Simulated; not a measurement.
# Fe2S4H2, r2SCAN +U: a self-consistent calculation at fixed positions

Program: an electronic-structure code (development build), plane waves with its own PAW datasets. The cell is a known structure type with other elements put in, at an estimated volume. It was generated, and needn't be a real material.

## Input

Lengths are in Å, energies in eV and positions fractional. Keys for the starting density, mixing and convergence are left out.

```yaml
crystal:
  lattice:
    - [-4.65516574, 0.0, 0.0]
    - [0.0, 0.0, 3.6808287]
    - [0.0, 7.52404624, 1.84041385]
  atoms:
    - { symbol: Fe, position: [0.75, 0.322, 0.356], spin: 4.0 }
    - { symbol: Fe, position: [0.25, 0.678, 0.644], spin: -4.0 }
    - { symbol: S, position: [0.75, 0.718, 0.564] }
    - { symbol: S, position: [0.25, 0.282, 0.436] }
    - { symbol: S, position: [0.75, 0.925, 0.15] }
    - { symbol: S, position: [0.25, 0.075, 0.85] }
    - { symbol: H, position: [0.0, 0.0, 0.0] }
    - { symbol: H, position: [0.5, 0.0, 0.0] }
kpoints:
  mp_grid: { grid: [4, 5, 3], shift: [0.0, 0.0, 0.0] }
magnetization:
  spin_polarized: true
scf:
  occupations: { method: fermi_dirac }
hamiltonian:
  pseudopotentials: { kind: paw }
  xc: r2scan
  hubbard:
    projectors: all-electron-ortho-atomic
    sites: [{ species: Fe, l: d, u_eff: 1.69 }]
basis:
  ecutwfc: 500
```

## Result

- Free energy: -12626.9016 eV per cell, -1578.3627 eV per atom (its zero depends on the PAW datasets)
- Energy extrapolated to zero smearing: -12626.8599 eV per cell
- Valence electrons: 58
- k-points at the start of the run: 31 (the crystal's symmetry wasn't imposed)
- Spin: collinear
- Total spin moment of the cell: about 0.9 μB

Electrons near each atom are the smooth valence density's integral over a sphere (radii in Å: Fe 1.40, S 1.32, H 0.66). The spheres may overlap, only waves up to 11 Å⁻¹ are summed, and the values aren't ionic charges. The spin moments are the program's own, from other spheres that don't overlap.

| Atom | Electrons | Spin moment, μB |
|---|---|---|
| Fe 1 | 15.38 | 3.71 |
| Fe 2 | 15.47 | -3.35 |
| S 3 | 5.43 | 0.10 |
| S 4 | 5.45 | 0.14 |
| S 5 | 5.52 | 0.06 |
| S 6 | 5.50 | -0.01 |
| H 7 | 0.64 | 0.00 |
| H 8 | 0.64 | 0.00 |

Long-wave Fourier components of the smooth valence density, as its integral over the cell times exp(-iG·r), in electrons:

| h k l | d, Å | Re | Im |
|---|---|---|---|
| 0 0 1 | 7.524 | -20.1 | 0.04 |
| 1 0 0 | 4.655 | 0.00 | -0.08 |
| 1 0 1 | 3.959 | 23.2 | 0.04 |
| 1 0 -1 | 3.959 | -23.2 | 0.04 |
| 0 0 2 | 3.762 | -1.85 | -0.08 |
| 0 1 0 | 3.575 | -4.74 | 0.05 |
| 0 1 1 | 3.575 | -4.74 | -0.05 |
| 0 1 -1 | 2.968 | 26.8 | -0.01 |
| 0 1 2 | 2.968 | 26.8 | 0.01 |
| 1 0 2 | 2.926 | -13.2 | 0.02 |
| 1 0 -2 | 2.926 | 13.2 | 0.02 |
| 1 1 0 | 2.836 | 12.8 | 0.02 |
| 1 -1 0 | 2.836 | -12.8 | 0.02 |
| 1 1 1 | 2.836 | -12.8 | 0.02 |

This state isn't known to be the ground state.
